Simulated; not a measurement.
# BaCo2Fe2O8, PBE +U: a self-consistent calculation at fixed positions

Program: an electronic-structure code (development build), plane waves with its own PAW datasets. The cell is a known structure type with other elements put in, at an estimated volume. It was generated, and needn't be a real material.

## Input

Lengths are in Å, energies in eV and positions fractional. Keys for the starting density, mixing and convergence are left out.

```yaml
crystal:
  lattice:
    - [2.52647598, 4.37598214, 0.0]
    - [-2.52647598, 4.37598214, 0.0]
    - [0.0, -2.91732177, 7.46616185]
  atoms:
    - { symbol: Ba, position: [0.0, 0.0, 0.0] }
    - { symbol: Co, position: [0.42458, 0.42458, 0.27374], spin: 3.0 }
    - { symbol: Co, position: [0.57542, 0.57542, 0.72626], spin: 3.0 }
    - { symbol: Fe, position: [0.16972, 0.16972, 0.50916], spin: 4.0 }
    - { symbol: Fe, position: [0.83028, 0.83028, 0.49084], spin: 4.0 }
    - { symbol: O, position: [0.3507, 0.3507, 0.0521] }
    - { symbol: O, position: [0.6493, 0.6493, 0.9479] }
    - { symbol: O, position: [0.8775, 0.5655, 0.6585] }
    - { symbol: O, position: [0.2155, 0.8775, 0.6585] }
    - { symbol: O, position: [0.5655, 0.2155, 0.6585] }
    - { symbol: O, position: [0.1225, 0.4345, 0.3415] }
    - { symbol: O, position: [0.7845, 0.1225, 0.3415] }
    - { symbol: O, position: [0.4345, 0.7845, 0.3415] }
kpoints:
  mp_grid: { grid: [4, 4, 3], shift: [0.5, 0.5, 0.5] }
magnetization:
  spin_polarized: true
scf:
  occupations: { method: fermi_dirac }
hamiltonian:
  pseudopotentials: { kind: paw }
  xc: pbe
  hubbard:
    projectors: all-electron-ortho-atomic
    sites: [{ species: Fe, l: d, u_eff: 2.71 }]
basis:
  ecutwfc: 420
```

## Result

- Free energy: -29696.2982 eV per cell, -2284.3306 eV per atom (its zero depends on the PAW datasets)
- Energy extrapolated to zero smearing: -29696.2257 eV per cell
- Valence electrons: 124
- k-points at the start of the run: 24
- Spin: collinear
- Total spin moment of the cell: about 0.6 μB

Electrons near each atom are the smooth valence density's integral over a sphere (radii in Å: Ba 1.40, Co 1.39, Fe 1.40, O 0.95). The spheres may overlap, only waves up to 11 Å⁻¹ are summed, and the values aren't ionic charges. The spin moments are the program's own, from other spheres that don't overlap.

| Atom | Electrons | Spin moment, μB |
|---|---|---|
| Ba 1 | 7.28 | -0.01 |
| Co 2 | 18.80 | -2.33 |
| Co 3 | 18.80 | -2.33 |
| Fe 4 | 15.58 | 3.65 |
| Fe 5 | 15.58 | 3.65 |
| O 6 | 5.64 | -0.49 |
| O 7 | 5.64 | -0.49 |
| O 8 | 5.71 | -0.07 |
| O 9 | 5.71 | -0.07 |
| O 10 | 5.71 | -0.07 |
| O 11 | 5.71 | -0.07 |
| O 12 | 5.71 | -0.07 |
| O 13 | 5.71 | -0.07 |

Long-wave Fourier components of the smooth valence density, as its integral over the cell times exp(-iG·r), in electrons:

| h k l | d, Å | Re | Im |
|---|---|---|---|
| 0 0 1 | 7.466 | -34.0 | 0.00 |
| 0 1 0 | 4.295 | -13.1 | 0.00 |
| 1 0 0 | 4.295 | -13.1 | 0.00 |
| 1 1 -1 | 4.295 | -13.1 | 0.00 |
| 0 1 -1 | 4.076 | 5.70 | 0.00 |
| 1 0 -1 | 4.076 | 5.70 | 0.00 |
| 1 1 0 | 4.076 | 5.70 | 0.00 |
| 0 0 2 | 3.733 | -0.79 | 0.00 |
| 0 1 1 | 3.448 | -23.4 | 0.00 |
| 1 0 1 | 3.448 | -23.4 | 0.00 |
| 1 1 -2 | 3.448 | -23.4 | 0.00 |
| 0 1 -2 | 3.130 | 34.1 | 0.00 |
| 1 0 -2 | 3.130 | 34.1 | 0.00 |
| 1 1 1 | 3.130 | 34.1 | 0.00 |

This state isn't known to be the ground state.
